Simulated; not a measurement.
# Rh6Ti, PBE: a self-consistent calculation at fixed positions

Program: an electronic-structure code (development build), plane waves with its own PAW datasets. The cell is a crystal's, with a point defect. It was generated, and needn't be a real material.

## Input

Lengths are in Å, energies in eV and positions fractional. Keys for the starting density, mixing and convergence are left out.

```yaml
crystal:
  lattice:
    - [3.72718, -0.005866, -3.781106]
    - [0.001648, 3.733646, 0.007514]
    - [3.690223, 0.009162, 3.744149]
  atoms:
    - { symbol: Rh, position: [0.252019, 0.483115, 0.747358] }
    - { symbol: Rh, position: [0.754969, 0.512623, 0.236322] }
    - { symbol: Rh, position: [0.015258, 0.991836, 0.488517] }
    - { symbol: Rh, position: [0.503948, 0.015227, 0.006271] }
    - { symbol: Rh, position: [0.228333, 0.479338, 0.20742] }
    - { symbol: Rh, position: [0.76572, 0.500505, 0.764529] }
    - { symbol: Ti, position: [0.996614, 0.965237, 0.002442] }
kpoints:
  mp_grid: { grid: [4, 5, 4], shift: [0.0, 0.5, 0.5] }
magnetization:
  spin_polarized: false
scf:
  occupations: { method: fermi_dirac }
  lower_state_search: "off"
hamiltonian:
  pseudopotentials: { kind: paw }
  xc: pbe
basis:
  ecutwfc: 420
```

## Result

- Free energy: -40916.5407 eV per cell, -5845.2201 eV per atom (its zero depends on the PAW datasets)
- Energy extrapolated to zero smearing: -40916.4058 eV per cell
- Valence electrons: 114
- k-points at the start of the run: 40
- Spin: not polarised

Electrons near each atom are the smooth valence density's integral over a sphere (radii in Å: Rh 1.40, Ti 1.40). The spheres may overlap, only waves up to 11 Å⁻¹ are summed, and the values aren't ionic charges.

| Atom | Electrons |
|---|---|
| Rh 1 | 16.50 |
| Rh 2 | 16.57 |
| Rh 3 | 16.44 |
| Rh 4 | 16.51 |
| Rh 5 | 16.67 |
| Rh 6 | 16.51 |
| Ti 7 | 11.67 |

Long-wave Fourier components of the smooth valence density, as its integral over the cell times exp(-iG·r), in electrons:

| h k l | d, Å | Re | Im |
|---|---|---|---|
| 1 0 0 | 5.309 | 13.6 | -0.74 |
| 0 0 1 | 5.256 | 16.1 | -1.25 |
| 1 0 -1 | 3.763 | -16.2 | 2.34 |
| 0 1 0 | 3.734 | -16.3 | -0.58 |
| 1 0 1 | 3.709 | -15.0 | -0.67 |
| 1 -1 0 | 3.057 | 7.73 | -3.83 |
| 1 1 0 | 3.051 | 0.93 | 2.29 |
| 0 1 1 | 3.049 | 3.11 | -2.03 |
| 0 1 -1 | 3.039 | 1.82 | 1.51 |
| 1 -1 -1 | 2.655 | -12.0 | 0.68 |
| 2 0 0 | 2.654 | -12.1 | -1.86 |
| 1 1 -1 | 2.645 | -12.8 | 2.56 |
| 1 1 1 | 2.632 | -13.8 | 4.88 |
| 1 -1 1 | 2.630 | -12.9 | -0.52 |

This state isn't known to be the ground state.
